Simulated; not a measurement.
# H4YClTl2, r2SCAN: a self-consistent calculation at fixed positions

Program: an electronic-structure code (development build), plane waves with its own PAW datasets. The cell is a known structure type with other elements put in, then strained and with its atoms displaced. It was generated, and needn't be a real material.

## Input

Lengths are in Å, energies in eV and positions fractional. Keys for the starting density, mixing and convergence are left out.

```yaml
crystal:
  lattice:
    - [3.752376, 0.046509, 0.063292]
    - [0.046509, 3.757124, -0.025649]
    - [0.14609, -0.059203, 8.729111]
  atoms:
    - { symbol: H, position: [0.506891, 0.996203, 0.848398] }
    - { symbol: H, position: [0.993851, 0.507119, 0.845594] }
    - { symbol: H, position: [0.51854, 0.000334, 0.15119] }
    - { symbol: H, position: [0.995859, 0.503603, 0.153295] }
    - { symbol: "Y", position: [0.001414, 0.991029, 0.998842] }
    - { symbol: Cl, position: [0.994151, 0.001146, 0.498479] }
    - { symbol: Tl, position: [0.492492, 0.490732, 0.719329] }
    - { symbol: Tl, position: [0.483679, 0.501066, 0.282978] }
kpoints:
  mp_grid: { grid: [5, 5, 2], shift: [0.0, 0.5, 0.5] }
magnetization:
  spin_polarized: false
scf:
  occupations: { method: fermi_dirac }
  lower_state_search: "off"
hamiltonian:
  pseudopotentials: { kind: paw }
  xc: r2scan
basis:
  ecutwfc: 500
```

## Result

- Free energy: -27926.0839 eV per cell, -3490.7605 eV per atom (its zero depends on the PAW datasets)
- Energy extrapolated to zero smearing: -27926.0505 eV per cell
- Valence electrons: 48
- k-points at the start of the run: 25
- Spin: not polarised

Electrons near each atom are the smooth valence density's integral over a sphere (radii in Å: H 0.66, Y 1.40, Cl 1.28, Tl 1.40). The spheres may overlap, only waves up to 11 Å⁻¹ are summed, and the values aren't ionic charges.

| Atom | Electrons |
|---|---|
| H 1 | 0.68 |
| H 2 | 0.68 |
| H 3 | 0.68 |
| H 4 | 0.67 |
| Y 5 | 8.77 |
| Cl 6 | 6.16 |
| Tl 7 | 11.31 |
| Tl 8 | 11.30 |

Long-wave Fourier components of the smooth valence density, as its integral over the cell times exp(-iG·r), in electrons:

| h k l | d, Å | Re | Im |
|---|---|---|---|
| 0 0 1 | 8.725 | 0.68 | 0.04 |
| 0 0 2 | 4.362 | -5.87 | 0.44 |
| 0 1 0 | 3.756 | -6.00 | -0.02 |
| 1 0 0 | 3.750 | -5.96 | -0.95 |
| 1 0 1 | 3.488 | 4.57 | 0.10 |
| 0 1 -1 | 3.468 | 4.51 | 0.50 |
| 0 1 1 | 3.432 | 5.40 | 0.48 |
| 1 0 -1 | 3.404 | 5.24 | 0.20 |
| 0 0 3 | 2.908 | 6.47 | -0.17 |
| 1 0 2 | 2.893 | 20.8 | 0.91 |
| 0 1 -2 | 2.867 | 20.7 | 0.59 |
| 0 1 2 | 2.826 | 20.0 | 0.50 |
| 1 0 -2 | 2.797 | 19.6 | 0.94 |
| 1 1 0 | 2.688 | 16.8 | 1.65 |

This state isn't known to be the ground state.
